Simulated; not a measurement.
# Tl2Cl2, r2SCAN: a self-consistent calculation at fixed positions

Program: an electronic-structure code (development build), plane waves with its own PAW datasets. The cell is strained, with displaced atoms. It was generated, and needn't be a real material.

## Input

Lengths are in Å, energies in eV and positions fractional. Keys for the starting density, mixing and convergence are left out.

```yaml
crystal:
  lattice:
    - [7.484874, 0.015755, 0.011692]
    - [0.007878, 3.702517, 0.030296]
    - [0.005846, 0.030296, 3.720781]
  atoms:
    - { symbol: Tl, position: [0.999604, 0.96823, 0.980959] }
    - { symbol: Tl, position: [0.488662, 0.950889, 0.957532] }
    - { symbol: Cl, position: [0.232133, 0.463999, 0.538034] }
    - { symbol: Cl, position: [0.784297, 0.517559, 0.50368] }
kpoints:
  mp_grid: { grid: [3, 5, 5], shift: [0.0, 0.5, 0.5] }
magnetization:
  spin_polarized: false
scf:
  occupations: { method: gaussian, width: 0.0414 }
  lower_state_search: "off"
hamiltonian:
  pseudopotentials: { kind: paw }
  xc: r2scan
basis:
  ecutwfc: 500
```

## Result

- Free energy: -25088.5658 eV per cell, -6272.1415 eV per atom (its zero depends on the PAW datasets)
- Energy extrapolated to zero smearing: -25088.5658 eV per cell
- Valence electrons: 40
- k-points at the start of the run: 38
- Spin: not polarised

Electrons near each atom are the smooth valence density's integral over a sphere (radii in Å: Tl 1.40, Cl 1.28). The spheres may overlap, only waves up to 11 Å⁻¹ are summed, and the values aren't ionic charges.

| Atom | Electrons |
|---|---|
| Tl 1 | 11.20 |
| Tl 2 | 11.13 |
| Cl 3 | 6.22 |
| Cl 4 | 6.22 |

Long-wave Fourier components of the smooth valence density, as the integral over the cell of the density times exp(-iG·r), in electrons:

| h k l | d, Å | Re | Im |
|---|---|---|---|
| 1 0 0 | 7.485 | 2.14 | -0.88 |
| 2 0 0 | 3.742 | 8.12 | 2.11 |
| 0 0 1 | 3.720 | 7.45 | 4.35 |
| 0 1 0 | 3.702 | 7.23 | 3.66 |
| 1 0 1 | 3.336 | -0.02 | -1.54 |
| 1 0 -1 | 3.327 | -2.04 | 0.41 |
| 1 1 0 | 3.324 | -2.21 | -1.32 |
| 1 -1 0 | 3.313 | 0.16 | 0.28 |
| 0 1 1 | 2.646 | 16.5 | 4.68 |
| 2 0 1 | 2.643 | 16.9 | 1.77 |
| 2 1 0 | 2.638 | 16.3 | 3.56 |
| 2 0 -1 | 2.634 | 17.1 | -1.27 |
| 2 -1 0 | 2.626 | 17.3 | -3.04 |
| 0 1 -1 | 2.603 | 17.0 | 1.74 |

This state isn't known to be the ground state.
